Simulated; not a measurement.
# Li2Ce2F4, PBE +U: a self-consistent calculation at fixed positions

Program: an electronic-structure code (development build), plane waves with its own PAW datasets. The cell is a known structure type with other elements put in, at an estimated volume. It was generated, and needn't be a real material.

## Input

Lengths are in Å, energies in eV and positions fractional. Keys for the starting density, mixing and convergence are left out.

```yaml
crystal:
  lattice:
    - [1.79203144, 3.10389129, 0.0]
    - [-3.5840649, 4.13852206, 6.37695462]
    - [1.79203144, 1.03463077, 6.37695462]
  atoms:
    - { symbol: Li, position: [0.0, 0.0, 0.0] }
    - { symbol: Li, position: [0.5, 0.5, 0.5] }
    - { symbol: Ce, position: [0.25, 0.25, 0.25], spin: 1.0 }
    - { symbol: Ce, position: [0.75, 0.75, 0.75], spin: -1.0 }
    - { symbol: F, position: [0.13985, 0.62005, 0.10025] }
    - { symbol: F, position: [0.63985, 0.12005, 0.60025] }
    - { symbol: F, position: [0.36015, 0.87995, 0.39975] }
    - { symbol: F, position: [0.86015, 0.37995, 0.89975] }
kpoints:
  mp_grid: { grid: [5, 3, 4], shift: [0.5, 0.0, 0.5] }
magnetization:
  spin_polarized: true
scf:
  occupations: { method: fermi_dirac }
hamiltonian:
  pseudopotentials: { kind: paw }
  xc: pbe
  hubbard:
    projectors: all-electron-ortho-atomic
    sites: [{ species: Ce, l: f, u_eff: 6.04 }]
basis:
  ecutwfc: 420
```

## Result

- Free energy: -16798.9514 eV per cell, -2099.8689 eV per atom (its zero depends on the PAW datasets)
- Energy extrapolated to zero smearing: -16798.8930 eV per cell
- Valence electrons: 58
- k-points at the start of the run: 30
- Spin: collinear
- Total spin moment of the cell: about 0.0 μB

Electrons near each atom are the smooth valence density's integral over a sphere (radii in Å: Li 1.40, Ce 1.40, F 0.96). The spheres may overlap, only waves up to 11 Å⁻¹ are summed, and the values aren't ionic charges. The spin moments are the program's own, from other spheres that don't overlap.

| Atom | Electrons | Spin moment, μB |
|---|---|---|
| Li 1 | 2.31 | 0.00 |
| Li 2 | 2.31 | 0.00 |
| Ce 3 | 9.39 | 1.02 |
| Ce 4 | 9.39 | -1.02 |
| F 5 | 6.70 | -0.01 |
| F 6 | 6.70 | 0.01 |
| F 7 | 6.70 | -0.01 |
| F 8 | 6.70 | 0.01 |

Long-wave Fourier components of the smooth valence density, as its integral over the cell times exp(-iG·r), in electrons:

| h k l | d, Å | Re | Im |
|---|---|---|---|
| 0 1 1 | 6.377 | -18.7 | 0.00 |
| 0 2 2 | 3.188 | -6.97 | 0.00 |
| 0 2 0 | 3.064 | -4.46 | 0.00 |
| 1 0 1 | 3.064 | -4.46 | 0.00 |
| 1 1 0 | 3.064 | -4.46 | 0.00 |
| 1 -1 0 | 2.952 | -9.08 | 0.00 |
| 1 2 1 | 2.952 | -9.08 | 0.00 |
| 0 1 -1 | 2.952 | -9.06 | 0.00 |
| 0 3 1 | 2.604 | 29.8 | 0.00 |
| 1 0 -1 | 2.604 | 29.8 | 0.00 |
| 1 1 2 | 2.604 | 29.8 | 0.00 |
| 1 -2 -1 | 2.410 | 3.02 | 0.00 |
| 1 3 2 | 2.410 | 3.02 | 0.00 |
| 0 0 2 | 2.410 | 3.01 | 0.00 |

This state isn't known to be the ground state. An open f shell has many self-consistent states, and a run often ends in a higher one.
